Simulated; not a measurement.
# BaRhY2O5, a composed functional +U: a self-consistent calculation at fixed positions

Program: an electronic-structure code (development build), plane waves with its own PAW datasets. The cell is a known structure type with other elements put in, at an estimated volume. It was generated, and needn't be a real material.

## Input

Lengths are in Å, energies in eV and positions fractional. Keys for the starting density, mixing and convergence are left out.

```yaml
crystal:
  lattice:
    - [0.0, 5.79882, 0.0]
    - [3.784179, 0.0, 0.0]
    - [1.89209, 2.89941, -5.693223]
  atoms:
    - { symbol: Ba, position: [0.0, 0.0, 0.0] }
    - { symbol: Rh, position: [0.5, 0.5, 0.0] }
    - { symbol: "Y", position: [0.7025, 0.2025, 0.595] }
    - { symbol: "Y", position: [0.2975, 0.7975, 0.405] }
    - { symbol: O, position: [0.111, 0.3512, 0.2976] }
    - { symbol: O, position: [0.5914, 0.3512, 0.2976] }
    - { symbol: O, position: [0.889, 0.6488, 0.7024] }
    - { symbol: O, position: [0.4086, 0.6488, 0.7024] }
    - { symbol: O, position: [0.5, 0.0, 0.0] }
kpoints:
  mp_grid: { grid: [4, 5, 3], shift: [0.0, 0.5, 0.0] }
magnetization:
  spin_polarized: false
scf:
  occupations: { method: fermi_dirac }
  lower_state_search: "off"
hamiltonian:
  pseudopotentials: { kind: paw }
  xc: { exchange: r2scan, correlation: pbe }
  hubbard:
    projectors: all-electron-ortho-atomic
    sites: [{ species: Rh, l: d, u: 2.82, j: 0.68 }]
basis:
  ecutwfc: 500
```

## Result

- Free energy: -22951.1431 eV per cell, -2550.1270 eV per atom (its zero depends on the PAW datasets)
- Energy extrapolated to zero smearing: -22951.0702 eV per cell
- Valence electrons: 79
- k-points at the start of the run: 31
- Spin: not polarised

Electrons near each atom are the smooth valence density's integral over a sphere (radii in Å: Ba 1.40, Rh 1.40, Y 1.40, O 0.95). The spheres may overlap, only waves up to 11 Å⁻¹ are summed, and the values aren't ionic charges.

| Atom | Electrons |
|---|---|
| Ba 1 | 7.37 |
| Rh 2 | 16.89 |
| Y 3 | 8.98 |
| Y 4 | 8.98 |
| O 5 | 5.72 |
| O 6 | 5.72 |
| O 7 | 5.72 |
| O 8 | 5.72 |
| O 9 | 5.96 |

Eigenvalues of the Hubbard occupation matrices (for one spin):

- Rh 2 4d: 0.36 0.61 0.96 0.97 0.99

Long-wave Fourier components of the smooth valence density, as its integral over the cell times exp(-iG·r), in electrons:

| h k l | d, Å | Re | Im |
|---|---|---|---|
| 0 0 1 | 5.693 | 6.69 | 0.00 |
| 1 0 0 | 5.167 | -18.9 | 0.00 |
| 1 0 1 | 5.167 | -18.9 | 0.00 |
| 0 1 0 | 3.591 | -10.9 | 0.00 |
| 0 1 1 | 3.591 | -10.9 | 0.00 |
| 1 0 2 | 3.176 | -2.22 | 0.00 |
| 1 0 -1 | 3.176 | -2.22 | 0.00 |
| 1 1 1 | 3.169 | 0.05 | 0.00 |
| 1 -1 0 | 3.169 | 0.05 | 0.00 |
| 2 0 1 | 2.899 | 10.2 | 0.00 |
| 0 0 2 | 2.847 | 6.82 | 0.00 |
| 1 1 0 | 2.769 | 16.3 | 0.00 |
| 1 1 2 | 2.769 | 16.3 | 0.00 |
| 1 -1 1 | 2.769 | 16.3 | 0.00 |

This state isn't known to be the ground state.
